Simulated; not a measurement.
# Ca2Pt6O8, PBE: a self-consistent calculation at fixed positions

Program: an electronic-structure code (development build), plane waves with its own PAW datasets. The cell is a known structure type with other elements put in, then strained and with its atoms displaced. It was generated, and needn't be a real material.

## Input

Lengths are in Å, energies in eV and positions fractional. Keys for the starting density, mixing and convergence are left out.

```yaml
crystal:
  lattice:
    - [5.889613, -0.069434, 0.035853]
    - [-0.069434, 5.792332, -0.067562]
    - [0.035853, -0.067562, 5.956973]
  atoms:
    - { symbol: Ca, position: [0.007756, 0.007286, 0.008913] }
    - { symbol: Ca, position: [0.502722, 0.493261, 0.489006] }
    - { symbol: Pt, position: [0.263301, 0.004646, 0.510283] }
    - { symbol: Pt, position: [0.512746, 0.731687, 0.999305] }
    - { symbol: Pt, position: [0.744486, 0.010292, 0.511733] }
    - { symbol: Pt, position: [0.502913, 0.238024, 0.986709] }
    - { symbol: Pt, position: [0.007617, 0.494791, 0.74401] }
    - { symbol: Pt, position: [0.00807, 0.496951, 0.237388] }
    - { symbol: O, position: [0.258827, 0.25584, 0.247339] }
    - { symbol: O, position: [0.241317, 0.735686, 0.758353] }
    - { symbol: O, position: [0.736701, 0.759987, 0.244139] }
    - { symbol: O, position: [0.749887, 0.254031, 0.759795] }
    - { symbol: O, position: [0.736235, 0.758391, 0.736411] }
    - { symbol: O, position: [0.716749, 0.222738, 0.247446] }
    - { symbol: O, position: [0.248609, 0.240417, 0.745127] }
    - { symbol: O, position: [0.234492, 0.738307, 0.251571] }
kpoints:
  mp_grid: { grid: [3, 3, 3], shift: [0.0, 0.0, 0.5] }
magnetization:
  spin_polarized: false
scf:
  occupations: { method: fermi_dirac }
  lower_state_search: "off"
hamiltonian:
  pseudopotentials: { kind: paw }
  xc: pbe
basis:
  ecutwfc: 420
```

## Result

- Free energy: -83306.7198 eV per cell, -5206.6700 eV per atom (its zero depends on the PAW datasets)
- Energy extrapolated to zero smearing: -83306.6559 eV per cell
- Valence electrons: 176
- k-points at the start of the run: 14
- Spin: not polarised

Electrons near each atom are the smooth valence density's integral over a sphere (radii in Å: Ca 1.40, Pt 1.40, O 0.95). The spheres may overlap, only waves up to 11 Å⁻¹ are summed, and the values aren't ionic charges.

| Atom | Electrons |
|---|---|
| Ca 1 | 8.48 |
| Ca 2 | 8.50 |
| Pt 3 | 17.10 |
| Pt 4 | 17.10 |
| Pt 5 | 17.21 |
| Pt 6 | 17.22 |
| Pt 7 | 17.20 |
| Pt 8 | 17.12 |
| O 9 | 5.65 |
| O 10 | 5.68 |
| O 11 | 5.66 |
| O 12 | 5.75 |
| O 13 | 5.67 |
| O 14 | 5.68 |
| O 15 | 5.73 |
| O 16 | 5.68 |

Long-wave Fourier components of the smooth valence density, as its integral over the cell times exp(-iG·r), in electrons:

| h k l | d, Å | Re | Im |
|---|---|---|---|
| 0 0 1 | 5.955 | 0.98 | 2.44 |
| 1 0 0 | 5.888 | -3.31 | -0.34 |
| 0 1 0 | 5.790 | -0.01 | -2.97 |
| 1 0 1 | 4.212 | -11.2 | 0.78 |
| 0 1 -1 | 4.199 | -15.6 | -0.49 |
| 1 -1 0 | 4.178 | -13.9 | 2.16 |
| 1 0 -1 | 4.163 | -10.6 | 0.83 |
| 0 1 1 | 4.105 | -12.8 | 2.26 |
| 1 1 0 | 4.081 | -14.9 | 3.34 |
| 1 -1 1 | 3.461 | 2.25 | -0.75 |
| 1 -1 -1 | 3.381 | 1.15 | 1.30 |
| 1 1 -1 | 3.379 | -0.87 | -0.16 |
| 1 1 1 | 3.354 | 2.99 | -1.34 |
| 0 0 2 | 2.978 | -1.98 | -3.95 |

This state isn't known to be the ground state.
